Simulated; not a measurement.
# TlCs2F6Bi, PBE: a self-consistent calculation at fixed positions

Program: an electronic-structure code (development build), plane waves with its own PAW datasets. The cell is a slab in vacuum. It was generated, and needn't be a real material.

## Input

Lengths are in Å, energies in eV and positions fractional. Keys for the starting density, mixing and convergence are left out.

```yaml
crystal:
  lattice:
    - [6.834333, 0.0, 0.0]
    - [3.450047, 5.872751, 0.0]
    - [0.0, 0.0, 14.012362]
  atoms:
    - { symbol: Tl, position: [0.636109, 0.617704, 0.150175] }
    - { symbol: Cs, position: [0.28894, 0.294876, 0.05162] }
    - { symbol: Cs, position: [0.95782, 0.966403, 0.249098] }
    - { symbol: F, position: [0.79883, 0.262468, 0.042091] }
    - { symbol: F, position: [0.271555, 0.804786, 0.045319] }
    - { symbol: F, position: [0.447587, 0.987236, 0.258096] }
    - { symbol: F, position: [0.983585, 0.441594, 0.250686] }
    - { symbol: F, position: [0.44283, 0.440704, 0.257397] }
    - { symbol: F, position: [0.808161, 0.800539, 0.046566] }
    - { symbol: Bi, position: [0.292841, 0.290502, 0.348473] }
kpoints:
  mp_grid: { grid: [3, 3, 1], shift: [0.0, 0.5, 0.0] }
magnetization:
  spin_polarized: false
scf:
  occupations: { method: fermi_dirac }
  lower_state_search: "off"
hamiltonian:
  pseudopotentials: { kind: paw }
  xc: pbe
basis:
  ecutwfc: 420
```

## Result

- Free energy: -40033.9664 eV per cell, -4003.3966 eV per atom (its zero depends on the PAW datasets)
- Energy extrapolated to zero smearing: -40033.8985 eV per cell
- Valence electrons: 88
- k-points at the start of the run: 5
- Spin: not polarised

Electrons near each atom are the smooth valence density's integral over a sphere (radii in Å: Tl 1.40, Cs 1.40, F 0.96, Bi 1.40). The spheres may overlap, only waves up to 11 Å⁻¹ are summed, and the values aren't ionic charges.

| Atom | Electrons |
|---|---|
| Tl 1 | 11.05 |
| Cs 2 | 6.67 |
| Cs 3 | 6.67 |
| F 4 | 6.56 |
| F 5 | 6.55 |
| F 6 | 6.63 |
| F 7 | 6.62 |
| F 8 | 6.63 |
| F 9 | 6.56 |
| Bi 10 | 12.64 |

Long-wave Fourier components of the smooth valence density, as its integral over the cell times exp(-iG·r), in electrons:

| h k l | d, Å | Re | Im |
|---|---|---|---|
| 0 0 1 | 14.012 | 27.0 | -59.4 |
| 0 0 2 | 7.006 | -11.9 | -12.5 |
| 1 1 0 | 5.921 | -10.6 | -1.07 |
| 1 0 0 | 5.893 | -7.89 | -5.77 |
| 0 1 0 | 5.873 | -8.28 | -7.46 |
| 1 1 1 | 5.454 | 6.35 | 2.08 |
| 1 1 -1 | 5.454 | 8.99 | -17.9 |
| 1 0 1 | 5.432 | -4.83 | 19.0 |
| 1 0 -1 | 5.432 | 5.85 | 4.02 |
| 0 1 1 | 5.416 | -7.19 | 18.7 |
| 0 1 -1 | 5.416 | 5.97 | 3.13 |
| 0 0 3 | 4.671 | 19.5 | -0.52 |
| 1 1 2 | 4.522 | -5.66 | -8.43 |
| 1 1 -2 | 4.522 | 20.4 | 10.3 |

This state isn't known to be the ground state.
